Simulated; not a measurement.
# CoI4, r2SCAN: a self-consistent calculation at fixed positions

Program: an electronic-structure code (development build), plane waves with its own PAW datasets. The system is an isolated atom, molecule or cluster in a periodic box.

## Input

Lengths are in Å, energies in eV and positions fractional. Keys for the starting density, mixing and convergence are left out.

```yaml
crystal:
  lattice:
    - [16.006452, 0.0, 0.0]
    - [0.0, 15.827372, 0.0]
    - [0.0, 0.0, 15.413661]
  atoms:
    - { symbol: Co, position: [0.490960765, 0.5174714, 0.451851724], spin: 3 }
    - { symbol: I, position: [0.629372816, 0.57583133, 0.397539738] }
    - { symbol: I, position: [0.370627184, 0.625179317, 0.384881061] }
    - { symbol: I, position: [0.475714583, 0.514157744, 0.615118939] }
    - { symbol: I, position: [0.455711104, 0.374820683, 0.385355868] }
kpoints:
  mp_grid: { grid: [1, 1, 1], shift: [0.0, 0.0, 0.0] }
magnetization:
  spin_polarized: true
scf:
  occupations: { method: fermi_dirac }
hamiltonian:
  pseudopotentials: { kind: paw }
  xc: r2scan
total_charge: 1
basis:
  ecutwfc: 500
```

## Result

- Free energy: -35236.0941 eV per cell, -7047.2188 eV per atom (its zero depends on the PAW datasets)
- Energy extrapolated to zero smearing: -35235.9971 eV per cell
- Valence electrons: 84
- k-points at the start of the run: 1
- Spin: collinear
- Total spin moment of the cell: about 6.0 μB

Electrons near each atom are the smooth valence density's integral over a sphere (radii in Å: Co 1.39, I 1.40). The spheres may overlap, only waves up to 11 Å⁻¹ are summed, and the values aren't ionic charges. The spin moments are the program's own, from other spheres that don't overlap.

| Atom | Electrons | Spin moment, μB |
|---|---|---|
| Co 1 | 16.13 | 2.72 |
| I 2 | 14.95 | 0.39 |
| I 3 | 14.88 | 0.53 |
| I 4 | 14.96 | 0.38 |
| I 5 | 14.95 | 0.40 |

Long-wave Fourier components of the smooth valence density, as its integral over the cell times exp(-iG·r), in electrons:

| h k l | d, Å | Re | Im |
|---|---|---|---|
| 1 0 0 | 16.006 | -71.3 | -7.95 |
| 0 1 0 | 15.827 | -70.7 | 10.8 |
| 0 0 1 | 15.414 | -66.0 | -25.6 |
| 1 1 0 | 11.254 | 60.9 | -0.83 |
| 1 -1 0 | 11.254 | 60.6 | 9.58 |
| 1 0 1 | 11.103 | 54.1 | 24.0 |
| 1 0 -1 | 11.103 | 58.6 | -13.1 |
| 0 1 1 | 11.043 | 60.1 | 9.21 |
| 0 1 -1 | 11.043 | 52.0 | -26.5 |
| 1 1 1 | 9.089 | -48.9 | -11.1 |
| 1 1 -1 | 9.089 | -47.7 | 14.1 |
| 1 -1 1 | 9.089 | -48.0 | -19.7 |
| 1 -1 -1 | 9.089 | -49.2 | 5.07 |
| 2 0 0 | 8.003 | 42.2 | 14.6 |

This state isn't known to be the ground state.
